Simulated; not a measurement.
# Lu2In6H2La, PBEsol: a self-consistent calculation at fixed positions

Program: an electronic-structure code (development build), plane waves with its own PAW datasets. The cell is a stack of two films. It was generated, and needn't be a real material.

## Input

Lengths are in Å, energies in eV and positions fractional. Keys for the starting density, mixing and convergence are left out.

```yaml
crystal:
  lattice:
    - [4.289414, -0.035814, 0.017435]
    - [-0.050649, 6.052286, 0.025919]
    - [0.03996, 0.042006, 9.874354]
  atoms:
    - { symbol: Lu, position: [0.875167, 0.047856, 0.091523] }
    - { symbol: Lu, position: [0.912482, 0.560404, 0.46704] }
    - { symbol: In, position: [0.427247, 0.325103, 0.274317] }
    - { symbol: In, position: [0.389596, 0.81687, 0.659919] }
    - { symbol: In, position: [0.431049, 0.835837, 0.264186] }
    - { symbol: In, position: [0.376956, 0.325204, 0.644807] }
    - { symbol: In, position: [0.85988, 0.569407, 0.081741] }
    - { symbol: In, position: [0.906428, 0.063978, 0.478298] }
    - { symbol: H, position: [0.166151, 0.014228, 0.853358] }
    - { symbol: H, position: [0.165031, 0.491023, 0.859105] }
    - { symbol: La, position: [0.661745, 0.750431, 0.872197] }
kpoints:
  mp_grid: { grid: [4, 3, 2], shift: [0.0, 0.5, 0.5] }
magnetization:
  spin_polarized: false
scf:
  occupations: { method: fermi_dirac, width: 0.0248 }
  lower_state_search: "off"
hamiltonian:
  pseudopotentials: { kind: paw }
  xc: pbesol
basis:
  ecutwfc: 420
```

## Result

- Free energy: -68564.4602 eV per cell, -6233.1327 eV per atom (its zero depends on the PAW datasets)
- Energy extrapolated to zero smearing: -68564.4552 eV per cell
- Valence electrons: 141
- k-points at the start of the run: 12
- Spin: not polarised

Electrons near each atom are the smooth valence density's integral over a sphere (radii in Å: Lu 1.40, In 1.40, H 0.66, La 1.40). The spheres may overlap, only waves up to 11 Å⁻¹ are summed, and the values aren't ionic charges.

| Atom | Electrons |
|---|---|
| Lu 1 | 22.91 |
| Lu 2 | 22.87 |
| In 3 | 11.52 |
| In 4 | 11.76 |
| In 5 | 11.56 |
| In 6 | 11.44 |
| In 7 | 11.75 |
| In 8 | 11.50 |
| H 9 | 0.55 |
| H 10 | 0.54 |
| La 11 | 8.60 |

Long-wave Fourier components of the smooth valence density, as its integral over the cell times exp(-iG·r), in electrons:

| h k l | d, Å | Re | Im |
|---|---|---|---|
| 0 0 1 | 9.874 | -13.8 | -21.3 |
| 0 1 0 | 6.051 | 0.86 | 10.1 |
| 0 1 1 | 5.179 | 13.2 | -3.23 |
| 0 1 -1 | 5.140 | 26.1 | 5.71 |
| 0 0 2 | 4.937 | 15.7 | -22.3 |
| 1 0 0 | 4.289 | 11.4 | 20.5 |
| 1 0 1 | 3.946 | 14.6 | 2.30 |
| 1 0 -1 | 3.922 | -12.5 | 24.5 |
| 0 1 2 | 3.842 | -15.2 | -13.5 |
| 0 1 -2 | 3.809 | 2.14 | 15.8 |
| 1 -1 0 | 3.527 | 4.76 | 3.91 |
| 1 1 0 | 3.472 | -6.53 | 0.70 |
| 1 -1 1 | 3.323 | 12.7 | 16.7 |
| 1 -1 -1 | 3.320 | 13.4 | 14.4 |

This state isn't known to be the ground state.
